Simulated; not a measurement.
# TmPd2Si2, PBE: a self-consistent calculation at fixed positions

Program: an electronic-structure code (development build), plane waves with its own PAW datasets. The cell is strained, with displaced atoms. It was generated, and needn't be a real material.

## Input

Lengths are in Å, energies in eV and positions fractional. Keys for the starting density, mixing and convergence are left out.

```yaml
crystal:
  lattice:
    - [-0.057953, 4.161784, -0.045668]
    - [4.126501, -0.057953, 0.039351]
    - [1.986829, 2.106978, -5.045939]
  atoms:
    - { symbol: Tm, position: [0.010369, 0.00247, 0.007091] }
    - { symbol: Pd, position: [0.742274, 0.259369, 0.511892] }
    - { symbol: Pd, position: [0.23941, 0.761882, 0.501476] }
    - { symbol: Si, position: [0.386477, 0.371926, 0.242109] }
    - { symbol: Si, position: [0.630205, 0.621141, 0.747435] }
kpoints:
  mp_grid: { grid: [5, 5, 4], shift: [0.0, 0.0, 0.5] }
magnetization:
  spin_polarized: true
scf:
  occupations: { method: fermi_dirac }
hamiltonian:
  pseudopotentials: { kind: paw }
  xc: pbe
basis:
  ecutwfc: 420
```

## Result

- Free energy: -28133.1176 eV per cell, -5626.6235 eV per atom (its zero depends on the PAW datasets)
- Energy extrapolated to zero smearing: -28132.9780 eV per cell
- Valence electrons: 67
- k-points at the start of the run: 50
- Spin: collinear
- Total spin moment of the cell: about 1.4 μB

Electrons near each atom are the smooth valence density's integral over a sphere (radii in Å: Tm 1.40, Pd 1.40, Si 1.40). The spheres may overlap, only waves up to 11 Å⁻¹ are summed, and the values aren't ionic charges. The spin moments are the program's own, from other spheres that don't overlap.

| Atom | Electrons | Spin moment, μB |
|---|---|---|
| Tm 1 | 20.79 | 1.40 |
| Pd 2 | 17.61 | 0.00 |
| Pd 3 | 17.60 | 0.00 |
| Si 4 | 3.62 | 0.00 |
| Si 5 | 3.77 | 0.00 |

Long-wave Fourier components of the smooth valence density, as its integral over the cell times exp(-iG·r), in electrons:

| h k l | d, Å | Re | Im |
|---|---|---|---|
| 0 0 1 | 5.041 | -10.8 | 0.42 |
| 1 0 1 | 3.875 | 13.9 | -1.93 |
| 0 1 0 | 3.843 | 15.4 | -0.35 |
| 1 0 0 | 3.817 | 15.3 | -1.01 |
| 0 1 1 | 3.793 | 15.7 | -1.28 |
| 1 -1 0 | 2.970 | -5.26 | -3.84 |
| 1 1 1 | 2.889 | -5.43 | -0.75 |
| 1 0 2 | 2.642 | 16.9 | -2.27 |
| 0 1 -1 | 2.629 | 14.5 | 0.44 |
| 1 -1 1 | 2.592 | 34.6 | 0.36 |
| 1 0 -1 | 2.587 | 15.6 | -0.32 |
| 0 1 2 | 2.582 | 13.9 | -1.23 |
| 1 -1 -1 | 2.528 | 33.7 | 3.24 |
| 0 0 2 | 2.521 | 32.5 | -3.01 |

This state isn't known to be the ground state. An open f shell has many self-consistent states, and a run often ends in a higher one.
